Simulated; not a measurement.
# B2Ag, PBE: a self-consistent calculation at fixed positions

Program: an electronic-structure code (development build), plane waves with its own PAW datasets. The cell matches entry 1509214 of the Crystallography Open Database, at 0.983 times its volume per atom.

## Input

Lengths are in Å, energies in eV and positions fractional. Keys for the starting density, mixing and convergence are left out.

```yaml
crystal:
  lattice:
    - [2.982638, 0.0, 0.0]
    - [-1.491319, 2.583044, 0.0]
    - [0.0, 0.0, 3.221249]
  atoms:
    - { symbol: B, position: [0.3333, 0.6667, 0.5] }
    - { symbol: B, position: [0.6666, 0.3333, 0.5] }
    - { symbol: Ag, position: [0.0, 0.0, 0.0] }
kpoints:
  mp_grid: { grid: [7, 7, 6], shift: [0.0, 0.0, 0.5] }
magnetization:
  spin_polarized: false
scf:
  occupations: { method: fermi_dirac }
  lower_state_search: "off"
hamiltonian:
  pseudopotentials: { kind: paw }
  xc: pbe
basis:
  ecutwfc: 420
```

## Result

- Free energy: -7899.3736 eV per cell, -2633.1245 eV per atom (its zero depends on the PAW datasets)
- Energy extrapolated to zero smearing: -7899.3522 eV per cell
- Valence electrons: 25
- k-points at the start of the run: 48
- Spin: not polarised

Electrons near each atom are the smooth valence density's integral over a sphere (radii in Å: B 1.15, Ag 1.40). The spheres may overlap, only waves up to 11 Å⁻¹ are summed, and the values aren't ionic charges.

| Atom | Electrons |
|---|---|
| B 1 | 3.53 |
| B 2 | 3.53 |
| Ag 3 | 18.69 |

Long-wave Fourier components of the smooth valence density, as its integral over the cell times exp(-iG·r), in electrons:

| h k l | d, Å | Re | Im |
|---|---|---|---|
| 0 0 1 | 3.221 | 9.95 | 0.00 |
| 0 1 0 | 2.583 | 10.1 | 0.00 |
| 1 0 0 | 2.583 | 10.1 | 0.00 |
| 1 -1 0 | 2.583 | 10.1 | 0.00 |
| 0 1 1 | 2.015 | 9.03 | 0.00 |
| 0 1 -1 | 2.015 | 9.03 | 0.00 |
| 1 0 1 | 2.015 | 9.03 | 0.00 |
| 1 0 -1 | 2.015 | 9.03 | 0.00 |
| 1 -1 1 | 2.015 | 9.03 | 0.00 |
| 1 -1 -1 | 2.015 | 9.03 | 0.00 |
| 0 0 2 | 1.611 | 6.41 | 0.00 |
| 1 1 0 | 1.491 | 4.94 | 0.00 |
| 1 -2 0 | 1.491 | 4.94 | 0.00 |
| 2 -1 0 | 1.491 | 4.94 | 0.00 |

This state isn't known to be the ground state.
